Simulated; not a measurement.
# Cu2F4, LDA +U: a self-consistent calculation at fixed positions

Program: an electronic-structure code (development build), plane waves with its own PAW datasets. The cell is a known structure type with other elements put in, at an estimated volume. It was generated, and needn't be a real material.

## Input

Lengths are in Å, energies in eV and positions fractional. Keys for the starting density, mixing and convergence are left out.

```yaml
crystal:
  lattice:
    - [4.8632338, 0.0, 0.0]
    - [0.0, 4.8632338, 0.0]
    - [0.0, 0.0, 3.19685489]
  atoms:
    - { symbol: Cu, position: [0.0, 0.0, 0.0], spin: 1.0 }
    - { symbol: Cu, position: [0.5, 0.5, 0.5], spin: 1.0 }
    - { symbol: F, position: [0.304, 0.304, 0.0] }
    - { symbol: F, position: [0.696, 0.696, 0.0] }
    - { symbol: F, position: [0.804, 0.196, 0.5] }
    - { symbol: F, position: [0.196, 0.804, 0.5] }
kpoints:
  mp_grid: { grid: [4, 4, 6], shift: [0.5, 0.5, 0.5] }
magnetization:
  spin_polarized: true
scf:
  occupations: { method: fermi_dirac, width: 0.0121 }
hamiltonian:
  pseudopotentials: { kind: paw }
  xc: lda
  hubbard:
    projectors: all-electron-ortho-atomic
    sites: [{ species: Cu, l: d, u_eff: 5.45 }]
basis:
  ecutwfc: 420
```

## Result

- Free energy: -16281.3162 eV per cell, -2713.5527 eV per atom (its zero depends on the PAW datasets)
- Energy extrapolated to zero smearing: -16281.3162 eV per cell
- Valence electrons: 66
- k-points at the start of the run: 9
- Spin: collinear
- Total spin moment of the cell: about 2.0 μB

Electrons near each atom are the smooth valence density's integral over a sphere (radii in Å: Cu 1.40, F 0.96). The spheres may overlap, only waves up to 11 Å⁻¹ are summed, and the values aren't ionic charges. The spin moments are the program's own, from other spheres that don't overlap.

| Atom | Electrons | Spin moment, μB |
|---|---|---|
| Cu 1 | 18.32 | 0.78 |
| Cu 2 | 18.32 | 0.78 |
| F 3 | 6.66 | 0.10 |
| F 4 | 6.66 | 0.10 |
| F 5 | 6.66 | 0.10 |
| F 6 | 6.66 | 0.10 |

Long-wave Fourier components of the smooth valence density, as its integral over the cell times exp(-iG·r), in electrons:

| h k l | d, Å | Re | Im |
|---|---|---|---|
| 1 1 0 | 3.439 | 32.7 | 0.00 |
| 1 -1 0 | 3.439 | 32.7 | 0.00 |
| 0 1 1 | 2.671 | 20.4 | 0.00 |
| 0 1 -1 | 2.671 | 20.4 | 0.00 |
| 1 0 1 | 2.671 | 20.4 | 0.00 |
| 1 0 -1 | 2.671 | 20.4 | 0.00 |
| 0 2 0 | 2.432 | 11.2 | 0.00 |
| 2 0 0 | 2.432 | 11.2 | 0.00 |
| 1 1 1 | 2.341 | -16.4 | 0.00 |
| 1 1 -1 | 2.341 | -16.4 | 0.00 |
| 1 -1 1 | 2.341 | 16.4 | 0.00 |
| 1 -1 -1 | 2.341 | 16.4 | 0.00 |
| 1 2 0 | 2.175 | 10.1 | 0.00 |
| 1 -2 0 | 2.175 | -10.1 | 0.00 |

This state isn't known to be the ground state.
